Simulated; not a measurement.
# TlSe2N2, revPBE: a self-consistent calculation at fixed positions

Program: an electronic-structure code (development build), plane waves with its own PAW datasets. The cell is a known structure type with other elements put in, then strained and with its atoms displaced. It was generated, and needn't be a real material.

## Input

Lengths are in Å, energies in eV and positions fractional. Keys for the starting density, mixing and convergence are left out.

```yaml
crystal:
  lattice:
    - [0.027375, 3.85806, 0.008016]
    - [3.853654, 0.027375, 0.00752]
    - [1.927325, 1.928658, -6.915464]
  atoms:
    - { symbol: Tl, position: [0.918863, 0.95263, 0.018165] }
    - { symbol: Se, position: [0.390155, 0.34211, 0.291091] }
    - { symbol: Se, position: [0.603791, 0.641859, 0.701292] }
    - { symbol: "N", position: [0.813736, 0.282003, 0.502037] }
    - { symbol: "N", position: [0.227362, 0.754316, 0.476886] }
kpoints:
  mp_grid: { grid: [5, 5, 3], shift: [0.0, 0.0, 0.5] }
magnetization:
  spin_polarized: false
scf:
  occupations: { method: fermi_dirac }
  lower_state_search: "off"
hamiltonian:
  pseudopotentials: { kind: paw }
  xc: revpbe
basis:
  ecutwfc: 420
```

## Result

- Free energy: -23163.7886 eV per cell, -4632.7577 eV per atom (its zero depends on the PAW datasets)
- Energy extrapolated to zero smearing: -23163.7215 eV per cell
- Valence electrons: 55
- k-points at the start of the run: 38
- Spin: not polarised

Electrons near each atom are the smooth valence density's integral over a sphere (radii in Å: Tl 1.40, Se 1.40, N 1.02). The spheres may overlap, only waves up to 11 Å⁻¹ are summed, and the values aren't ionic charges.

| Atom | Electrons |
|---|---|
| Tl 1 | 11.16 |
| Se 2 | 14.69 |
| Se 3 | 14.62 |
| N 4 | 4.32 |
| N 5 | 4.32 |

Long-wave Fourier components of the smooth valence density, as its integral over the cell times exp(-iG·r), in electrons:

| h k l | d, Å | Re | Im |
|---|---|---|---|
| 0 0 1 | 6.923 | -6.17 | -2.07 |
| 1 0 0 | 3.720 | -9.67 | 3.47 |
| 0 1 0 | 3.716 | -6.93 | 1.80 |
| 1 0 1 | 3.712 | -4.06 | 2.97 |
| 0 1 1 | 3.709 | -5.39 | 0.36 |
| 0 0 2 | 3.462 | -4.98 | -1.81 |
| 1 0 -1 | 2.966 | 21.7 | 4.09 |
| 0 1 -1 | 2.963 | 26.3 | 3.20 |
| 1 0 2 | 2.954 | 30.3 | 3.29 |
| 0 1 2 | 2.952 | 24.9 | 2.35 |
| 1 1 1 | 2.746 | 19.0 | 6.77 |
| 1 -1 0 | 2.707 | 19.5 | 0.78 |
| 1 1 0 | 2.557 | 8.24 | 2.86 |
| 1 1 2 | 2.547 | 0.06 | 1.48 |

This state isn't known to be the ground state.
